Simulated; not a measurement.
# DyAs, PBE +U: a self-consistent calculation at fixed positions

Program: an electronic-structure code (development build), plane waves with its own PAW datasets. The cell is a known structure type with other elements put in, at an estimated volume. It was generated, and needn't be a real material.

## Input

Lengths are in Å, energies in eV and positions fractional. Keys for the starting density, mixing and convergence are left out.

```yaml
crystal:
  lattice:
    - [0.0, 2.90836636, 2.90836636]
    - [2.90836636, 0.0, 2.90836636]
    - [2.90836636, 2.90836636, 0.0]
  atoms:
    - { symbol: Dy, position: [0.0, 0.0, 0.0], spin: 5.0 }
    - { symbol: As, position: [0.5, 0.5, 0.5] }
kpoints:
  mp_grid: { grid: [5, 5, 5], shift: [0.0, 0.0, 0.0] }
magnetization:
  spin_polarized: true
scf:
  occupations: { method: fermi_dirac }
hamiltonian:
  pseudopotentials: { kind: paw }
  xc: pbe
  hubbard:
    projectors: all-electron-ortho-atomic
    sites: [{ species: Dy, l: f, u_eff: 2.05 }]
basis:
  ecutwfc: 420
```

## Result

- Free energy: -15464.0525 eV per cell, -7732.0263 eV per atom (its zero depends on the PAW datasets)
- Energy extrapolated to zero smearing: -15464.0384 eV per cell
- Valence electrons: 35
- k-points at the start of the run: 63 (the crystal's symmetry wasn't imposed)
- Spin: collinear
- Total spin moment of the cell: about 5.0 μB

Electrons near each atom are the smooth valence density's integral over a sphere (radii in Å: Dy 1.40, As 1.40). The spheres may overlap, only waves up to 11 Å⁻¹ are summed, and the values aren't ionic charges. The spin moments are the program's own, from other spheres that don't overlap.

| Atom | Electrons | Spin moment, μB |
|---|---|---|
| Dy 1 | 17.70 | 4.91 |
| As 2 | 14.22 | -0.03 |

Eigenvalues of the Hubbard occupation matrices (spin up; spin down):

- Dy 1 4f: 1.00 1.00 1.00 1.00 1.00 1.00 1.00; 0.01 0.01 0.01 0.06 0.06 1.00 1.00

Long-wave Fourier components of the smooth valence density, as its integral over the cell times exp(-iG·r), in electrons:

| h k l | d, Å | Re | Im |
|---|---|---|---|
| 0 0 1 | 3.358 | 2.60 | 0.00 |
| 0 1 0 | 3.358 | 2.60 | 0.00 |
| 1 0 0 | 3.358 | 2.60 | 0.00 |
| 1 1 1 | 3.358 | 2.62 | 0.00 |
| 0 1 1 | 2.908 | 22.1 | 0.00 |
| 1 0 1 | 2.908 | 22.1 | 0.00 |
| 1 1 0 | 2.908 | 22.1 | 0.00 |
| 0 1 -1 | 2.057 | 16.1 | 0.00 |
| 1 0 -1 | 2.057 | 16.1 | 0.00 |
| 1 1 2 | 2.057 | 16.2 | 0.00 |
| 1 2 1 | 2.057 | 16.2 | 0.00 |
| 1 -1 0 | 2.057 | 16.1 | 0.00 |
| 2 1 1 | 2.057 | 16.2 | 0.00 |
| 0 1 2 | 1.754 | 1.02 | 0.00 |

This state isn't known to be the ground state. An open f shell has many self-consistent states, and a run often ends in a higher one.
